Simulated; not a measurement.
# Cs2Cu2S8, r2SCAN: a self-consistent calculation at fixed positions

Program: an electronic-structure code (development build), plane waves with its own PAW datasets. The cell is a slab in vacuum. It was generated, and needn't be a real material.

## Input

Lengths are in Å, energies in eV and positions fractional. Keys for the starting density, mixing and convergence are left out.

```yaml
crystal:
  lattice:
    - [9.240466, 0.0, 0.0]
    - [-1.945198, -6.67081, 0.0]
    - [0.0, 0.0, 17.070546]
  atoms:
    - { symbol: Cs, position: [0.121837, 0.382277, 0.257134] }
    - { symbol: Cs, position: [0.733645, 0.301385, 0.032928] }
    - { symbol: Cu, position: [0.895805, 0.747499, 0.230263] }
    - { symbol: Cu, position: [0.941574, 0.91936, 0.077841] }
    - { symbol: S, position: [0.741724, 0.937185, 0.1472] }
    - { symbol: S, position: [0.126756, 0.789671, 0.154134] }
    - { symbol: S, position: [0.124503, 0.258107, 0.056033] }
    - { symbol: S, position: [0.746021, 0.446518, 0.252408] }
    - { symbol: S, position: [0.290529, 0.012346, 0.176252] }
    - { symbol: S, position: [0.593615, 0.717339, 0.126996] }
    - { symbol: S, position: [0.302426, 0.183251, 0.069224] }
    - { symbol: S, position: [0.527383, 0.510976, 0.234271] }
kpoints:
  mp_grid: { grid: [2, 3, 1], shift: [0.5, 0.5, 0.0] }
magnetization:
  spin_polarized: false
scf:
  occupations: { method: fermi_dirac }
  lower_state_search: "off"
hamiltonian:
  pseudopotentials: { kind: paw }
  xc: r2scan
basis:
  ecutwfc: 500
```

## Result

- Free energy: -31881.8549 eV per cell, -2656.8212 eV per atom (its zero depends on the PAW datasets)
- Energy extrapolated to zero smearing: -31881.8533 eV per cell
- Valence electrons: 104
- k-points at the start of the run: 3
- Spin: not polarised

Electrons near each atom are the smooth valence density's integral over a sphere (radii in Å: Cs 1.40, Cu 1.40, S 1.32). The spheres may overlap, only waves up to 11 Å⁻¹ are summed, and the values aren't ionic charges.

| Atom | Electrons |
|---|---|
| Cs 1 | 6.68 |
| Cs 2 | 6.68 |
| Cu 3 | 18.45 |
| Cu 4 | 18.43 |
| S 5 | 5.93 |
| S 6 | 5.71 |
| S 7 | 5.65 |
| S 8 | 5.31 |
| S 9 | 5.72 |
| S 10 | 5.81 |
| S 11 | 5.73 |
| S 12 | 5.21 |

Long-wave Fourier components of the smooth valence density, as the integral over the cell of the density times exp(-iG·r), in electrons:

| h k l | d, Å | Re | Im |
|---|---|---|---|
| 0 0 1 | 17.070 | 51.9 | -73.1 |
| 1 0 0 | 8.871 | 30.5 | 16.6 |
| 0 0 2 | 8.535 | -18.1 | -50.9 |
| 1 0 1 | 7.872 | 27.7 | -14.1 |
| 1 0 -1 | 7.872 | 3.52 | 27.8 |
| 0 1 0 | 6.671 | 9.89 | 15.8 |
| 1 -1 0 | 6.236 | 33.6 | -18.7 |
| 0 1 1 | 6.213 | 37.4 | 1.09 |
| 0 1 -1 | 6.213 | -1.57 | 3.18 |
| 1 0 2 | 6.151 | 1.97 | -19.8 |
| 1 0 -2 | 6.151 | -8.90 | 9.21 |
| 1 -1 1 | 5.857 | 3.06 | -29.1 |
| 1 -1 -1 | 5.857 | 35.5 | 18.1 |
| 0 0 3 | 5.690 | -13.4 | -3.23 |

This state isn't known to be the ground state.
